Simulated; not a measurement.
# Re2Pb2Cl2O8, r2SCAN: a self-consistent calculation at fixed positions

Program: an electronic-structure code (development build), plane waves with its own PAW datasets. The cell is disordered. It was generated, and needn't be a real material.

## Input

Lengths are in Å, energies in eV and positions fractional. Keys for the starting density, mixing and convergence are left out.

```yaml
crystal:
  lattice:
    - [7.073553, -0.371862, 0.362652]
    - [0.807666, 5.905383, 1.131683]
    - [0.689656, -0.258174, 5.966367]
  atoms:
    - { symbol: Re, position: [0.298133, 0.871101, 0.910035] }
    - { symbol: Re, position: [0.98579, 0.284298, 0.740342] }
    - { symbol: Pb, position: [0.243089, 0.353806, 0.13704] }
    - { symbol: Pb, position: [0.839636, 0.772652, 0.911933] }
    - { symbol: Cl, position: [0.46255, 0.192407, 0.51942] }
    - { symbol: Cl, position: [0.296012, 0.588286, 0.542806] }
    - { symbol: O, position: [0.001054, 0.894778, 0.264705] }
    - { symbol: O, position: [0.278441, 0.945833, 0.351589] }
    - { symbol: O, position: [0.60134, 0.299112, 0.901505] }
    - { symbol: O, position: [0.550791, 0.00119, 0.151603] }
    - { symbol: O, position: [0.715315, 0.252495, 0.211036] }
    - { symbol: O, position: [0.843743, 0.484415, 0.35589] }
    - { symbol: O, position: [0.527861, 0.625358, 0.203515] }
    - { symbol: O, position: [0.783431, 0.047392, 0.522057] }
kpoints:
  mp_grid: { grid: [3, 3, 3], shift: [0.0, 0.0, 0.0] }
magnetization:
  spin_polarized: false
scf:
  occupations: { method: fermi_dirac, width: 0.0107 }
  lower_state_search: "off"
hamiltonian:
  pseudopotentials: { kind: paw }
  xc: r2scan
basis:
  ecutwfc: 500
```

## Result

- Free energy: -52274.0812 eV per cell, -3733.8629 eV per atom (its zero depends on the PAW datasets)
- Energy extrapolated to zero smearing: -52274.0771 eV per cell
- Valence electrons: 120
- k-points at the start of the run: 14
- Spin: not polarised

Electrons near each atom are the smooth valence density's integral over a sphere (radii in Å: Re 1.40, Pb 1.40, Cl 1.28, O 0.95). The spheres may overlap, only waves up to 11 Å⁻¹ are summed, and the values aren't ionic charges.

| Atom | Electrons |
|---|---|
| Re 1 | 12.81 |
| Re 2 | 12.79 |
| Pb 3 | 11.73 |
| Pb 4 | 11.69 |
| Cl 5 | 5.99 |
| Cl 6 | 6.02 |
| O 7 | 5.21 |
| O 8 | 5.25 |
| O 9 | 5.25 |
| O 10 | 5.23 |
| O 11 | 5.14 |
| O 12 | 5.22 |
| O 13 | 5.27 |
| O 14 | 5.23 |

Long-wave Fourier components of the smooth valence density, as its integral over the cell times exp(-iG·r), in electrons:

| h k l | d, Å | Re | Im |
|---|---|---|---|
| 1 0 0 | 6.977 | 0.73 | -4.00 |
| 0 1 0 | 5.977 | 6.94 | -7.08 |
| 0 0 1 | 5.863 | 13.4 | -6.98 |
| 1 0 1 | 4.878 | -5.26 | 9.82 |
| 1 1 0 | 4.696 | 1.36 | -1.31 |
| 0 1 1 | 4.529 | 2.75 | 10.4 |
| 1 -1 0 | 4.397 | -7.59 | -0.48 |
| 1 0 -1 | 4.180 | -1.34 | -13.5 |
| 1 1 1 | 4.135 | -0.62 | -1.24 |
| 0 1 -1 | 3.910 | 0.26 | 6.86 |
| 1 -1 -1 | 3.534 | 10.6 | -0.64 |
| 1 -1 1 | 3.502 | -0.50 | -9.68 |
| 2 0 0 | 3.489 | -10.7 | 14.7 |
| 1 1 -1 | 3.326 | -10.6 | -1.26 |

This state isn't known to be the ground state.
